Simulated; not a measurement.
# O6Ga2In2, a composed functional: a self-consistent calculation at fixed positions

Program: an electronic-structure code (development build), plane waves with its own PAW datasets. The cell matches entry 4031807 of the Crystallography Open Database, at 0.974 times its volume per atom.

## Input

Lengths are in Å, energies in eV and positions fractional. Keys for the starting density, mixing and convergence are left out.

```yaml
crystal:
  lattice:
    - [1.640512, 2.841446, 0.0]
    - [-1.640512, 2.841446, 0.0]
    - [0.0, 0.0, 11.933611]
  atoms:
    - { symbol: O, position: [0.3333, 0.3334, 0.0861] }
    - { symbol: O, position: [0.6666, 0.6667, 0.5861] }
    - { symbol: O, position: [0.3333, 0.3334, 0.4139] }
    - { symbol: O, position: [0.6667, 0.6667, 0.9139] }
    - { symbol: O, position: [0.0, 0.0, 0.25] }
    - { symbol: O, position: [0.0, 0.0, 0.75] }
    - { symbol: Ga, position: [0.3333, 0.3334, 0.25] }
    - { symbol: Ga, position: [0.6666, 0.6667, 0.75] }
    - { symbol: In, position: [0.0, 0.0, 0.0] }
    - { symbol: In, position: [0.0, 0.0, 0.5] }
kpoints:
  mp_grid: { grid: [4, 4, 1], shift: [0, 0, 0] }
magnetization:
  spin_polarized: false
scf:
  occupations: { method: fermi_dirac }
hamiltonian:
  pseudopotentials: { kind: paw }
  xc:
    exchange: pbe
    correlation: pbe
    exx: [{ coeff: 0.307, omega: 0.861 }, { coeff: 0.066 }]
basis:
  ecutwfc: 420
```

## Result

The hybrid ran on the mesh above. Its free energy and density were then corrected to a 6×6×2 mesh, by adding the change that a PBE run showed between the two meshes.

- Free energy: -22175.5748 eV per cell, -2217.5575 eV per atom (its zero depends on the PAW datasets)
- Valence electrons: 88
- k-points at the start of the run: 10
- Spin: not polarised

Electrons near each atom are the smooth valence density's integral over a sphere (radii in Å: O 0.95, Ga 1.40, In 1.40). The spheres may overlap, only waves up to 11 Å⁻¹ are summed, and the values aren't ionic charges.

| Atom | Electrons |
|---|---|
| O 1 | 5.80 |
| O 2 | 5.80 |
| O 3 | 5.80 |
| O 4 | 5.80 |
| O 5 | 5.83 |
| O 6 | 5.83 |
| Ga 7 | 13.12 |
| Ga 8 | 13.12 |
| In 9 | 11.72 |
| In 10 | 11.72 |

Long-wave Fourier components of the smooth valence density, as its integral over the cell times exp(-iG·r), in electrons:

| h k l | d, Å | Re | Im |
|---|---|---|---|
| 0 0 2 | 5.967 | -1.70 | 0.00 |
| 0 0 4 | 2.983 | 31.7 | 0.00 |
| 0 1 0 | 2.841 | 5.74 | 0.01 |
| 1 0 0 | 2.841 | 5.74 | 0.00 |
| 1 1 0 | 2.841 | 5.75 | 0.00 |
| 0 1 1 | 2.764 | -22.7 | 0.01 |
| 0 1 -1 | 2.764 | 22.7 | -0.01 |
| 1 0 1 | 2.764 | -22.7 | 0.00 |
| 1 0 -1 | 2.764 | 22.7 | 0.01 |
| 1 1 1 | 2.764 | 22.7 | 0.00 |
| 1 1 -1 | 2.764 | -22.7 | 0.00 |
| 0 1 2 | 2.565 | 9.36 | 0.00 |
| 0 1 -2 | 2.565 | 9.36 | 0.00 |
| 1 0 2 | 2.565 | 9.36 | 0.00 |

This state isn't known to be the ground state.
